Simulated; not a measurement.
# Co8Lu4, PBE: a self-consistent calculation at fixed positions

Program: an electronic-structure code (development build), plane waves with its own PAW datasets. The cell is a known structure type with other elements put in, at an estimated volume. It was generated, and needn't be a real material.

## Input

Lengths are in Å, energies in eV and positions fractional. Keys for the starting density, mixing and convergence are left out.

```yaml
crystal:
  lattice:
    - [5.11109, 0.0, 0.0]
    - [-2.555545, 4.426335, 0.0]
    - [0.0, 0.0, 8.352697]
  atoms:
    - { symbol: Co, position: [0.0, 0.0, 0.0] }
    - { symbol: Co, position: [0.0, 0.0, 0.5] }
    - { symbol: Lu, position: [0.3333, 0.6667, 0.063] }
    - { symbol: Lu, position: [0.6666, 0.3333, 0.563] }
    - { symbol: Lu, position: [0.3333, 0.6667, 0.437] }
    - { symbol: Lu, position: [0.6667, 0.3334, 0.937] }
    - { symbol: Co, position: [0.833, 0.666, 0.25] }
    - { symbol: Co, position: [0.167, 0.833, 0.75] }
    - { symbol: Co, position: [0.334, 0.167, 0.25] }
    - { symbol: Co, position: [0.167, 0.334, 0.75] }
    - { symbol: Co, position: [0.833, 0.167, 0.25] }
    - { symbol: Co, position: [0.666, 0.833, 0.75] }
kpoints:
  mp_grid: { grid: [4, 4, 2], shift: [0.0, 0.0, 0.0] }
magnetization:
  spin_polarized: false
scf:
  occupations: { method: fermi_dirac, width: 0.0259 }
  lower_state_search: "off"
hamiltonian:
  pseudopotentials: { kind: paw }
  xc: pbe
basis:
  ecutwfc: 420
```

## Result

- Free energy: -99941.0611 eV per cell, -8328.4218 eV per atom (its zero depends on the PAW datasets)
- Energy extrapolated to zero smearing: -99941.0414 eV per cell
- Valence electrons: 236
- k-points at the start of the run: 14
- Spin: not polarised

Electrons near each atom are the smooth valence density's integral over a sphere (radii in Å: Co 1.39, Lu 1.40). The spheres may overlap, only waves up to 11 Å⁻¹ are summed, and the values aren't ionic charges.

| Atom | Electrons |
|---|---|
| Co 1 | 16.71 |
| Co 2 | 16.71 |
| Lu 3 | 22.99 |
| Lu 4 | 22.99 |
| Lu 5 | 22.99 |
| Lu 6 | 22.99 |
| Co 7 | 16.71 |
| Co 8 | 16.71 |
| Co 9 | 16.71 |
| Co 10 | 16.71 |
| Co 11 | 16.71 |
| Co 12 | 16.71 |

Long-wave Fourier components of the smooth valence density, as the integral over the cell of the density times exp(-iG·r), in electrons:

| h k l | d, Å | Re | Im |
|---|---|---|---|
| 0 1 0 | 4.426 | 2.71 | 0.01 |
| 1 0 0 | 4.426 | 2.71 | -0.01 |
| 1 -1 0 | 4.426 | 2.69 | -0.01 |
| 0 0 2 | 4.176 | -1.21 | 0.00 |
| 0 1 1 | 3.911 | 1.57 | 0.00 |
| 0 1 -1 | 3.911 | -1.59 | 0.01 |
| 1 0 1 | 3.911 | -1.57 | 0.00 |
| 1 0 -1 | 3.911 | 1.59 | 0.01 |
| 1 -1 1 | 3.911 | 1.58 | 0.01 |
| 1 -1 -1 | 3.911 | -1.58 | -0.01 |
| 0 1 2 | 3.038 | -11.4 | 0.00 |
| 0 1 -2 | 3.038 | -11.4 | 0.01 |
| 1 0 2 | 3.038 | -11.4 | 0.00 |
| 1 0 -2 | 3.038 | -11.4 | -0.01 |

This state isn't known to be the ground state. Spin polarisation was switched off, and a magnetic state may lie much lower.
